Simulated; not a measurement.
# Sm2Bi2, PBE: a self-consistent calculation at fixed positions

Program: an electronic-structure code (development build), plane waves with its own PAW datasets. The cell matches entry 9008715 of the Crystallography Open Database, at 1.044 times its volume per atom.

## Input

Lengths are in Å, energies in eV and positions fractional. Keys for the starting density, mixing and convergence are left out.

```yaml
crystal:
  lattice:
    - [3.22744706, 6.45489413, 3.22744706]
    - [3.22744706, 0.0, 3.22744706]
    - [-3.22744706, 0.0, 3.22744706]
  atoms:
    - { symbol: Sm, position: [0.0, 0.0, 0.0], spin: 5.0 }
    - { symbol: Sm, position: [0.5, 0.0, 0.5], spin: -5.0 }
    - { symbol: Bi, position: [0.0, 0.5, 0.5] }
    - { symbol: Bi, position: [0.5, 0.5, 0.0] }
kpoints:
  mp_grid: { grid: [3, 5, 4], shift: [0.5, 0.0, 0.0] }
magnetization:
  spin_polarized: true
scf:
  occupations: { method: fermi_dirac, width: 0.0651 }
hamiltonian:
  pseudopotentials: { kind: paw }
  xc: pbe
basis:
  ecutwfc: 420
```

## Result

- Free energy: -41285.3102 eV per cell, -10321.3275 eV per atom (its zero depends on the PAW datasets)
- Energy extrapolated to zero smearing: -41285.1883 eV per cell
- Valence electrons: 62
- k-points at the start of the run: 31 (the crystal's symmetry wasn't imposed)
- Spin: collinear
- Total spin moment of the cell: about 0.0 μB

Electrons near each atom are the smooth valence density's integral over a sphere (radii in Å: Sm 1.40, Bi 1.40). The spheres may overlap, only waves up to 11 Å⁻¹ are summed, and the values aren't ionic charges. The spin moments are the program's own, from other spheres that don't overlap.

| Atom | Electrons | Spin moment, μB |
|---|---|---|
| Sm 1 | 13.70 | 5.54 |
| Sm 2 | 13.70 | -5.54 |
| Bi 3 | 13.03 | -0.03 |
| Bi 4 | 13.03 | 0.03 |

Long-wave Fourier components of the smooth valence density, as its integral over the cell times exp(-iG·r), in electrons:

| h k l | d, Å | Re | Im |
|---|---|---|---|
| 0 1 0 | 3.727 | 1.33 | 0.00 |
| 1 0 1 | 3.727 | 1.32 | 0.00 |
| 1 0 -1 | 3.727 | 1.32 | 0.00 |
| 2 1 0 | 3.727 | 1.33 | 0.00 |
| 2 0 0 | 3.227 | 35.6 | 0.00 |
| 1 1 1 | 3.227 | 35.6 | 0.00 |
| 1 1 -1 | 3.227 | 35.6 | 0.00 |
| 1 -1 1 | 2.282 | 23.6 | 0.00 |
| 1 -1 -1 | 2.282 | 23.6 | 0.00 |
| 3 1 1 | 2.282 | 23.6 | 0.00 |
| 3 1 -1 | 2.282 | 23.6 | 0.00 |
| 0 0 2 | 2.282 | 23.6 | 0.00 |
| 2 2 0 | 2.282 | 23.6 | 0.00 |
| 2 -1 0 | 1.946 | 1.79 | 0.00 |

This state isn't known to be the ground state. An open f shell has many self-consistent states, and a run often ends in a higher one.
